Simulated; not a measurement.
# BaAl2Cr2, PBE with spin-orbit coupling: a self-consistent calculation at fixed positions

Program: an electronic-structure code (development build), plane waves with its own PAW datasets. The cell is a known structure type with other elements put in, at an estimated volume. It was generated, and needn't be a real material.

## Input

Lengths are in Å, energies in eV and positions fractional. Keys for the starting density, mixing and convergence are left out.

```yaml
crystal:
  lattice:
    - [0.0, 3.964142, 0.0]
    - [3.964142, 0.0, 0.0]
    - [1.982071, 1.982071, -6.412641]
  atoms:
    - { symbol: Ba, position: [0.0, 0.0, 0.0] }
    - { symbol: Al, position: [0.357, 0.357, 0.286] }
    - { symbol: Al, position: [0.643, 0.643, 0.714] }
    - { symbol: Cr, position: [0.75, 0.25, 0.5] }
    - { symbol: Cr, position: [0.25, 0.75, 0.5] }
kpoints:
  mp_grid: { grid: [5, 5, 3], shift: [0.0, 0.0, 0.5] }
magnetization:
  noncollinear: true
  spin_orbit: true
scf:
  occupations: { method: fermi_dirac }
hamiltonian:
  pseudopotentials: { kind: paw_fr }
  xc: pbe
basis:
  ecutwfc: 420
```

## Result

- Free energy: -13782.2232 eV per cell, -2756.4446 eV per atom (its zero depends on the PAW datasets)
- Energy extrapolated to zero smearing: -13782.1159 eV per cell
- Valence electrons: 44
- k-points at the start of the run: 24
- Spin: spinor wavefunctions, with every site's spin moment under 0.01 μB

Electrons near each atom are the smooth valence density's integral over a sphere (radii in Å: Ba 1.40, Al 1.40, Cr 1.40). The spheres may overlap, only waves up to 11 Å⁻¹ are summed, and the values aren't ionic charges.

| Atom | Electrons |
|---|---|
| Ba 1 | 7.45 |
| Al 2 | 2.48 |
| Al 3 | 2.48 |
| Cr 4 | 13.49 |
| Cr 5 | 13.49 |

Long-wave Fourier components of the smooth valence density, as its integral over the cell times exp(-iG·r), in electrons:

| h k l | d, Å | Re | Im |
|---|---|---|---|
| 0 0 1 | 6.413 | -18.8 | 0.00 |
| 0 1 0 | 3.787 | 3.57 | 0.00 |
| 0 1 1 | 3.787 | 3.57 | 0.00 |
| 1 0 0 | 3.787 | 3.57 | 0.00 |
| 1 0 1 | 3.787 | 3.57 | 0.00 |
| 0 0 2 | 3.206 | 22.0 | 0.00 |
| 0 1 2 | 2.907 | 4.03 | 0.00 |
| 0 1 -1 | 2.907 | 4.03 | 0.00 |
| 1 0 2 | 2.907 | 4.03 | 0.00 |
| 1 0 -1 | 2.907 | 4.03 | 0.00 |
| 1 1 1 | 2.803 | -14.1 | 0.00 |
| 1 -1 0 | 2.803 | -14.1 | 0.00 |
| 1 1 0 | 2.568 | 19.0 | 0.00 |
| 1 1 2 | 2.568 | 19.0 | 0.00 |

A later search on this cell and these settings reached a state 53 meV per atom lower, so the state above isn't the ground state.
